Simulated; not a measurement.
# Sn8Pd8, PBE: a self-consistent calculation at fixed positions

Program: an electronic-structure code (development build), plane waves with its own PAW datasets. The cell is a slab in vacuum. It was generated, and needn't be a real material.

## Input

Lengths are in Å, energies in eV and positions fractional. Keys for the starting density, mixing and convergence are left out.

```yaml
crystal:
  lattice:
    - [6.229077, 0.0, 0.0]
    - [0.013824, 3.668236, 0.0]
    - [0.0, 0.0, 29.32227871]
  atoms:
    - { symbol: Sn, position: [0.133097, 0.297163, 0.37552315] }
    - { symbol: Sn, position: [0.127645, 0.233245, 0.60377729] }
    - { symbol: Sn, position: [0.288844, 0.733315, 0.49879537] }
    - { symbol: Sn, position: [0.25547, 0.669514, 0.71011803] }
    - { symbol: Sn, position: [0.661199, 0.191935, 0.44812766] }
    - { symbol: Sn, position: [0.589614, 0.205953, 0.69076097] }
    - { symbol: Sn, position: [0.806463, 0.667193, 0.3409448] }
    - { symbol: Sn, position: [0.807559, 0.678064, 0.56551909] }
    - { symbol: Pd, position: [0.987286, 0.214448, 0.28988197] }
    - { symbol: Pd, position: [0.963694, 0.238303, 0.51812055] }
    - { symbol: Pd, position: [0.448387, 0.753257, 0.40608063] }
    - { symbol: Pd, position: [0.416613, 0.7457, 0.6355268] }
    - { symbol: Pd, position: [0.505879, 0.273348, 0.31987458] }
    - { symbol: Pd, position: [0.497674, 0.219023, 0.55371745] }
    - { symbol: Pd, position: [0.00332, 0.69088, 0.42225747] }
    - { symbol: Pd, position: [0.949727, 0.723404, 0.6563472] }
kpoints:
  mp_grid: { grid: [3, 5, 1], shift: [0.0, 0.0, 0.0] }
magnetization:
  spin_polarized: false
scf:
  occupations: { method: fermi_dirac, width: 0.1327 }
  lower_state_search: "off"
hamiltonian:
  pseudopotentials: { kind: paw }
  xc: pbe
efield:
  axis: 3
  dipole_correction: true
basis:
  ecutwfc: 420
```

## Result

- Free energy: -103975.5870 eV per cell, -6498.4742 eV per atom (its zero depends on the PAW datasets)
- Energy extrapolated to zero smearing: -103975.3972 eV per cell
- Valence electrons: 256
- k-points at the start of the run: 8
- Spin: not polarised

Electrons near each atom are the smooth valence density's integral over a sphere (radii in Å: Sn 1.40, Pd 1.40). The spheres may overlap, only waves up to 11 Å⁻¹ are summed, and the values aren't ionic charges.

| Atom | Electrons |
|---|---|
| Sn 1 | 12.81 |
| Sn 2 | 12.46 |
| Sn 3 | 12.26 |
| Sn 4 | 12.45 |
| Sn 5 | 12.33 |
| Sn 6 | 12.31 |
| Sn 7 | 12.54 |
| Sn 8 | 12.57 |
| Pd 9 | 17.23 |
| Pd 10 | 17.56 |
| Pd 11 | 17.42 |
| Pd 12 | 17.53 |
| Pd 13 | 17.18 |
| Pd 14 | 17.36 |
| Pd 15 | 17.73 |
| Pd 16 | 17.40 |

Long-wave Fourier components of the smooth valence density, as its integral over the cell times exp(-iG·r), in electrons:

| h k l | d, Å | Re | Im |
|---|---|---|---|
| 0 0 1 | 29.322 | -176 | -1.23 |
| 0 0 2 | 14.661 | 21.4 | -0.19 |
| 0 0 3 | 9.774 | 59.0 | 2.89 |
| 0 0 4 | 7.331 | -30.3 | -3.36 |
| 1 0 0 | 6.229 | 6.63 | -5.34 |
| 1 0 1 | 6.093 | 8.96 | -8.87 |
| 1 0 -1 | 6.093 | -17.1 | 14.0 |
| 0 0 5 | 5.864 | -19.2 | 2.29 |
| 1 0 2 | 5.733 | -6.07 | 6.19 |
| 1 0 -2 | 5.733 | 8.71 | -2.86 |
| 1 0 3 | 5.253 | -12.3 | 5.28 |
| 1 0 -3 | 5.253 | 5.16 | -11.4 |
| 0 0 6 | 4.887 | 15.3 | -6.02 |
| 1 0 4 | 4.747 | 19.8 | 0.14 |

This state isn't known to be the ground state.
